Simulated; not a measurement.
# O7Be4Te, a composed functional: a self-consistent calculation at fixed positions

Program: an electronic-structure code (development build), plane waves with its own PAW datasets. The cell matches entry 2106455 of the Crystallography Open Database, at 1.004 times its volume per atom.

## Input

Lengths are in Å, energies in eV and positions fractional. Keys for the starting density, mixing and convergence are left out.

```yaml
crystal:
  lattice:
    - [0.0, 3.793545, 3.793545]
    - [3.793545, 0.0, 3.793545]
    - [3.793545, 3.793545, 0.0]
  atoms:
    - { symbol: O, position: [0.75, 0.75, 0.75] }
    - { symbol: O, position: [0.7468, 0.2532, 0.2532] }
    - { symbol: O, position: [0.7468, 0.2532, 0.7468] }
    - { symbol: O, position: [0.2532, 0.7468, 0.7468] }
    - { symbol: O, position: [0.2532, 0.7468, 0.2532] }
    - { symbol: O, position: [0.7468, 0.7468, 0.2532] }
    - { symbol: O, position: [0.2532, 0.2532, 0.7468] }
    - { symbol: Be, position: [0.627, 0.627, 0.627] }
    - { symbol: Be, position: [0.119, 0.627, 0.627] }
    - { symbol: Be, position: [0.627, 0.627, 0.119] }
    - { symbol: Be, position: [0.627, 0.119, 0.627] }
    - { symbol: Te, position: [0.0, 0.0, 0.0] }
kpoints:
  mp_grid: { grid: [4, 4, 4], shift: [0.0, 0.0, 0.0] }
magnetization:
  spin_polarized: false
scf:
  occupations: { method: fermi_dirac, width: 0.063 }
  lower_state_search: "off"
hamiltonian:
  pseudopotentials: { kind: paw }
  xc:
    exchange: { pbe: { weight: 1.0, kappa: 1.063, mu: 0.2599 } }
    correlation: lyp
basis:
  ecutwfc: 420
```

## Result

- Free energy: -11408.8063 eV per cell, -950.7339 eV per atom (its zero depends on the PAW datasets)
- Energy extrapolated to zero smearing: -11408.8063 eV per cell
- Valence electrons: 66
- k-points at the start of the run: 8
- Spin: not polarised

Electrons near each atom are the smooth valence density's integral over a sphere (radii in Å: O 0.95, Be 1.31, Te 1.40). The spheres may overlap, only waves up to 11 Å⁻¹ are summed, and the values aren't ionic charges.

| Atom | Electrons |
|---|---|
| O 1 | 6.01 |
| O 2 | 5.91 |
| O 3 | 5.91 |
| O 4 | 5.91 |
| O 5 | 5.91 |
| O 6 | 5.91 |
| O 7 | 5.91 |
| Be 8 | 4.53 |
| Be 9 | 4.53 |
| Be 10 | 4.53 |
| Be 11 | 4.53 |
| Te 12 | 15.29 |

Long-wave Fourier components of the smooth valence density, as the integral over the cell of the density times exp(-iG·r), in electrons:

| h k l | d, Å | Re | Im |
|---|---|---|---|
| 0 1 0 | 4.380 | 9.67 | 6.72 |
| 1 0 0 | 4.380 | 9.67 | 6.72 |
| 1 1 1 | 4.380 | 9.67 | -6.72 |
| 0 0 1 | 4.380 | 9.67 | 6.72 |
| 1 1 0 | 3.793 | 15.6 | 0.00 |
| 0 1 1 | 3.793 | 15.6 | 0.00 |
| 1 0 1 | 3.793 | 15.6 | 0.00 |
| 0 1 -1 | 2.682 | 4.02 | 0.00 |
| 1 0 -1 | 2.682 | 4.02 | 0.00 |
| 1 -1 0 | 2.682 | 4.02 | 0.00 |
| 1 2 1 | 2.682 | 4.02 | 0.00 |
| 2 1 1 | 2.682 | 4.02 | 0.00 |
| 1 1 2 | 2.682 | 4.02 | 0.00 |
| 0 2 1 | 2.288 | 7.66 | -3.45 |

This state isn't known to be the ground state.
